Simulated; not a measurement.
# SnLiRe, r2SCAN: a self-consistent calculation at fixed positions

Program: an electronic-structure code (development build), plane waves with its own PAW datasets. The cell is a known structure type with other elements put in, then strained and with its atoms displaced. It was generated, and needn't be a real material.

## Input

Lengths are in Å, energies in eV and positions fractional. Keys for the starting density, mixing and convergence are left out.

```yaml
crystal:
  lattice:
    - [0.030547, 3.219061, 3.251006]
    - [3.322328, 0.003777, 3.277777]
    - [3.242563, 3.166068, 0.083541]
  atoms:
    - { symbol: Sn, position: [0.479685, 0.542007, 0.508938] }
    - { symbol: Li, position: [0.749717, 0.70381, 0.746664] }
    - { symbol: Re, position: [0.290686, 0.283964, 0.172522] }
kpoints:
  mp_grid: { grid: [5, 5, 5], shift: [0.0, 0.0, 0.5] }
magnetization:
  spin_polarized: false
scf:
  occupations: { method: fermi_dirac }
  lower_state_search: "off"
hamiltonian:
  pseudopotentials: { kind: paw }
  xc: r2scan
basis:
  ecutwfc: 500
```

## Result

- Free energy: -17121.1618 eV per cell, -5707.0539 eV per atom (its zero depends on the PAW datasets)
- Energy extrapolated to zero smearing: -17121.0941 eV per cell
- Valence electrons: 32
- k-points at the start of the run: 63
- Spin: not polarised

Electrons near each atom are the smooth valence density's integral over a sphere (radii in Å: Sn 1.40, Li 1.40, Re 1.40). The spheres may overlap, only waves up to 11 Å⁻¹ are summed, and the values aren't ionic charges.

| Atom | Electrons |
|---|---|
| Sn 1 | 12.54 |
| Li 2 | 2.78 |
| Re 3 | 13.45 |

Long-wave Fourier components of the smooth valence density, as its integral over the cell times exp(-iG·r), in electrons:

| h k l | d, Å | Re | Im |
|---|---|---|---|
| 1 1 1 | 3.770 | -9.03 | 9.97 |
| 0 1 0 | 3.763 | -12.1 | -5.32 |
| 1 0 0 | 3.724 | -12.1 | -8.83 |
| 0 0 1 | 3.643 | -4.78 | -6.06 |
| 0 1 1 | 3.265 | -2.11 | -5.83 |
| 1 1 0 | 3.221 | -1.07 | 2.28 |
| 1 0 1 | 3.190 | -1.82 | -1.46 |
| 1 2 1 | 2.333 | 12.8 | -3.03 |
| 1 -1 0 | 2.300 | 13.2 | 1.68 |
| 2 1 1 | 2.287 | 13.3 | -1.28 |
| 1 1 2 | 2.264 | 12.3 | 1.74 |
| 1 0 -1 | 2.255 | 11.6 | -2.70 |
| 0 1 -1 | 2.246 | 11.6 | -4.37 |
| 0 2 1 | 1.986 | -3.65 | 6.23 |

This state isn't known to be the ground state.
